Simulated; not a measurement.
# O10Pb4Ir2, PBEsol +U: a self-consistent calculation at fixed positions

Program: an electronic-structure code (development build), plane waves with its own PAW datasets. The cell is a known structure type with other elements put in, then strained and with its atoms displaced. It was generated, and needn't be a real material.

## Input

Lengths are in Å, energies in eV and positions fractional. Keys for the starting density, mixing and convergence are left out.

```yaml
crystal:
  lattice:
    - [0.008163, 6.034621, -0.017244]
    - [7.077889, -3.007243, 0.030122]
    - [2.967084, 0.024127, -6.656696]
  atoms:
    - { symbol: O, position: [0.131043, 0.698302, 0.803788] }
    - { symbol: O, position: [0.382123, 0.257563, 0.225058] }
    - { symbol: O, position: [0.878307, 0.322188, 0.178696] }
    - { symbol: O, position: [0.585537, 0.685892, 0.82322] }
    - { symbol: O, position: [0.71684, 0.429671, 0.701073] }
    - { symbol: O, position: [0.282977, 0.567978, 0.300753] }
    - { symbol: Pb, position: [0.530786, 0.057064, 0.72501] }
    - { symbol: Pb, position: [0.507393, 0.991922, 0.277462] }
    - { symbol: Pb, position: [0.114713, 0.259279, 0.902706] }
    - { symbol: Pb, position: [0.818759, 0.745615, 0.133473] }
    - { symbol: O, position: [0.104993, 0.172481, 0.616529] }
    - { symbol: O, position: [0.924209, 0.81706, 0.407546] }
    - { symbol: O, position: [0.320882, 0.006359, 0.972351] }
    - { symbol: O, position: [0.756872, 0.011178, 0.008869] }
    - { symbol: Ir, position: [0.795464, 0.665129, 0.68185] }
    - { symbol: Ir, position: [0.144747, 0.332532, 0.342609] }
kpoints:
  mp_grid: { grid: [4, 3, 3], shift: [0.5, 0.0, 0.5] }
magnetization:
  spin_polarized: false
scf:
  occupations: { method: fermi_dirac }
  lower_state_search: "off"
hamiltonian:
  pseudopotentials: { kind: paw }
  xc: pbesol
  hubbard: { projectors: atomic, sites: [{ species: Ir, l: d, u_eff: 3.34 }] }
total_charge: -1
basis:
  ecutwfc: 420
```

## Result

- Free energy: -76194.5550 eV per cell, -4762.1597 eV per atom (its zero depends on the PAW datasets)
- Energy extrapolated to zero smearing: -76194.4424 eV per cell
- Valence electrons: 151
- k-points at the start of the run: 18
- Spin: not polarised

Electrons near each atom are the smooth valence density's integral over a sphere (radii in Å: O 0.95, Pb 1.40, Ir 1.40). The spheres may overlap, only waves up to 11 Å⁻¹ are summed, and the values aren't ionic charges.

| Atom | Electrons |
|---|---|
| O 1 | 5.37 |
| O 2 | 5.51 |
| O 3 | 5.50 |
| O 4 | 5.71 |
| O 5 | 5.87 |
| O 6 | 5.96 |
| Pb 7 | 12.03 |
| Pb 8 | 11.88 |
| Pb 9 | 11.94 |
| Pb 10 | 12.00 |
| O 11 | 5.61 |
| O 12 | 5.63 |
| O 13 | 5.60 |
| O 14 | 5.70 |
| Ir 15 | 17.48 |
| Ir 16 | 17.29 |

Eigenvalues of the Hubbard occupation matrices (for one spin):

- Ir 15 5d: 0.69 0.70 0.72 0.91 0.98
- Ir 16 5d: 0.67 0.68 0.70 0.96 0.97

Long-wave Fourier components of the smooth valence density, as its integral over the cell times exp(-iG·r), in electrons:

| h k l | d, Å | Re | Im |
|---|---|---|---|
| 0 0 1 | 6.666 | 6.15 | 0.22 |
| 0 1 0 | 6.477 | 6.39 | -4.44 |
| 0 1 1 | 6.018 | -1.08 | -1.20 |
| 1 0 0 | 5.471 | 7.39 | 6.23 |
| 1 -1 0 | 5.470 | 12.2 | 3.91 |
| 1 0 1 | 4.649 | -16.3 | 0.28 |
| 1 -1 -1 | 4.620 | -19.8 | 2.10 |
| 1 -1 1 | 3.922 | 14.9 | 4.41 |
| 0 1 -1 | 3.920 | 19.3 | 1.50 |
| 1 0 -1 | 3.905 | 11.8 | 4.61 |
| 1 1 1 | 3.647 | 17.7 | 2.24 |
| 1 -2 -1 | 3.632 | 17.8 | 3.17 |
| 0 1 2 | 3.618 | 21.6 | -2.72 |
| 0 2 1 | 3.527 | 27.9 | -1.26 |

This state isn't known to be the ground state.
